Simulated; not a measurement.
# NaPt2Rh, a composed functional: a self-consistent calculation at fixed positions

Program: an electronic-structure code (development build), plane waves with its own PAW datasets. The cell is a known structure type with other elements put in, at an estimated volume. It was generated, and needn't be a real material.

## Input

Lengths are in Å, energies in eV and positions fractional. Keys for the starting density, mixing and convergence are left out.

```yaml
crystal:
  lattice:
    - [3.395956, 0.0, 0.0]
    - [-1.697978, 2.940987, 0.0]
    - [0.0, -1.960654, 5.675274]
  atoms:
    - { symbol: Na, position: [0.0, 0.0, 0.0] }
    - { symbol: Pt, position: [0.234, 0.468, 0.702] }
    - { symbol: Pt, position: [0.766, 0.532, 0.298] }
    - { symbol: Rh, position: [0.5, 0.0, 0.5] }
kpoints:
  mp_grid: { grid: [6, 6, 3], shift: [0.0, 0.5, 0.0] }
magnetization:
  spin_polarized: false
scf:
  occupations: { method: fermi_dirac }
  lower_state_search: "off"
hamiltonian:
  pseudopotentials: { kind: paw }
  xc: { exchange: rpbe, correlation: lda }
basis:
  ecutwfc: 420
```

## Result

- Free energy: -33210.0616 eV per cell, -8302.5154 eV per atom (its zero depends on the PAW datasets)
- Energy extrapolated to zero smearing: -33210.0046 eV per cell
- Valence electrons: 62
- k-points at the start of the run: 33
- Spin: not polarised

Electrons near each atom are the smooth valence density's integral over a sphere (radii in Å: Na 1.40, Pt 1.40, Rh 1.40). The spheres may overlap, only waves up to 11 Å⁻¹ are summed, and the values aren't ionic charges.

| Atom | Electrons |
|---|---|
| Na 1 | 8.89 |
| Pt 2 | 17.71 |
| Pt 3 | 17.71 |
| Rh 4 | 17.83 |

Long-wave Fourier components of the smooth valence density, as its integral over the cell times exp(-iG·r), in electrons:

| h k l | d, Å | Re | Im |
|---|---|---|---|
| 0 0 1 | 5.675 | -15.9 | 0.00 |
| 0 1 -1 | 2.898 | -1.80 | 0.00 |
| 1 0 0 | 2.898 | -1.80 | 0.00 |
| 1 -1 0 | 2.898 | -1.80 | 0.00 |
| 0 0 2 | 2.838 | -0.27 | 0.00 |
| 0 1 0 | 2.780 | -3.46 | 0.00 |
| 1 0 -1 | 2.780 | -3.46 | 0.00 |
| 1 -1 1 | 2.780 | -3.46 | 0.00 |
| 0 1 -2 | 2.420 | 30.5 | 0.00 |
| 1 0 1 | 2.420 | 30.5 | 0.00 |
| 1 -1 -1 | 2.420 | 30.5 | 0.00 |
| 0 1 1 | 2.226 | 5.34 | 0.00 |
| 1 0 -2 | 2.226 | 5.34 | 0.00 |
| 1 -1 2 | 2.226 | 5.34 | 0.00 |

This state isn't known to be the ground state.
